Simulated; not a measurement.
# Si2Pd2Sr, a composed functional: a self-consistent calculation at fixed positions

Program: an electronic-structure code (development build), plane waves with its own PAW datasets. The cell is a crystal's, with a point defect. It was generated, and needn't be a real material.

## Input

Lengths are in Å, energies in eV and positions fractional. Keys for the starting density, mixing and convergence are left out.

```yaml
crystal:
  lattice:
    - [0.056005, 4.202042, 0.025987]
    - [4.305237, 0.056005, 0.017861]
    - [2.160158, 2.099251, -4.847582]
  atoms:
    - { symbol: Si, position: [0.342942, 0.375987, 0.273753] }
    - { symbol: Pd, position: [0.618366, 0.636313, 0.77172] }
    - { symbol: Sr, position: [0.995442, 0.020664, 0.019698] }
    - { symbol: Pd, position: [0.745518, 0.22789, 0.532791] }
    - { symbol: Si, position: [0.278378, 0.728776, 0.493099] }
kpoints:
  mp_grid: { grid: [5, 5, 4], shift: [0.0, 0.5, 0.5] }
magnetization:
  spin_polarized: false
scf:
  occupations: { method: fermi_dirac }
  lower_state_search: "off"
hamiltonian:
  pseudopotentials: { kind: paw }
  xc: { exchange: pbe, correlation: vwn5 }
basis:
  ecutwfc: 420
```

## Result

- Free energy: -18939.4002 eV per cell, -3787.8800 eV per atom (its zero depends on the PAW datasets)
- Energy extrapolated to zero smearing: -18939.3572 eV per cell
- Valence electrons: 54
- k-points at the start of the run: 50
- Spin: not polarised

Electrons near each atom are the smooth valence density's integral over a sphere (radii in Å: Si 1.40, Pd 1.40, Sr 1.40). The spheres may overlap, only waves up to 11 Å⁻¹ are summed, and the values aren't ionic charges.

| Atom | Electrons |
|---|---|
| Si 1 | 3.74 |
| Pd 2 | 17.71 |
| Sr 3 | 8.17 |
| Pd 4 | 17.67 |
| Si 5 | 3.59 |

Long-wave Fourier components of the smooth valence density, as its integral over the cell times exp(-iG·r), in electrons:

| h k l | d, Å | Re | Im |
|---|---|---|---|
| 0 0 1 | 4.869 | -8.55 | 14.6 |
| 0 1 0 | 3.949 | -2.83 | -3.48 |
| 0 1 1 | 3.925 | -5.62 | 4.37 |
| 1 0 0 | 3.874 | -5.90 | 19.8 |
| 1 0 1 | 3.840 | -8.22 | -19.7 |
| 1 1 1 | 3.046 | 4.42 | -2.49 |
| 1 -1 0 | 2.967 | 4.50 | 3.93 |
| 0 1 -1 | 2.602 | 7.75 | 16.4 |
| 1 1 0 | 2.600 | 14.3 | -8.35 |
| 1 0 -1 | 2.584 | 12.7 | -0.67 |
| 0 1 2 | 2.582 | 5.54 | -19.6 |
| 1 1 2 | 2.566 | 17.0 | 5.37 |
| 1 0 2 | 2.554 | 13.2 | -0.20 |
| 1 -1 -1 | 2.537 | 16.4 | -7.44 |

This state isn't known to be the ground state.
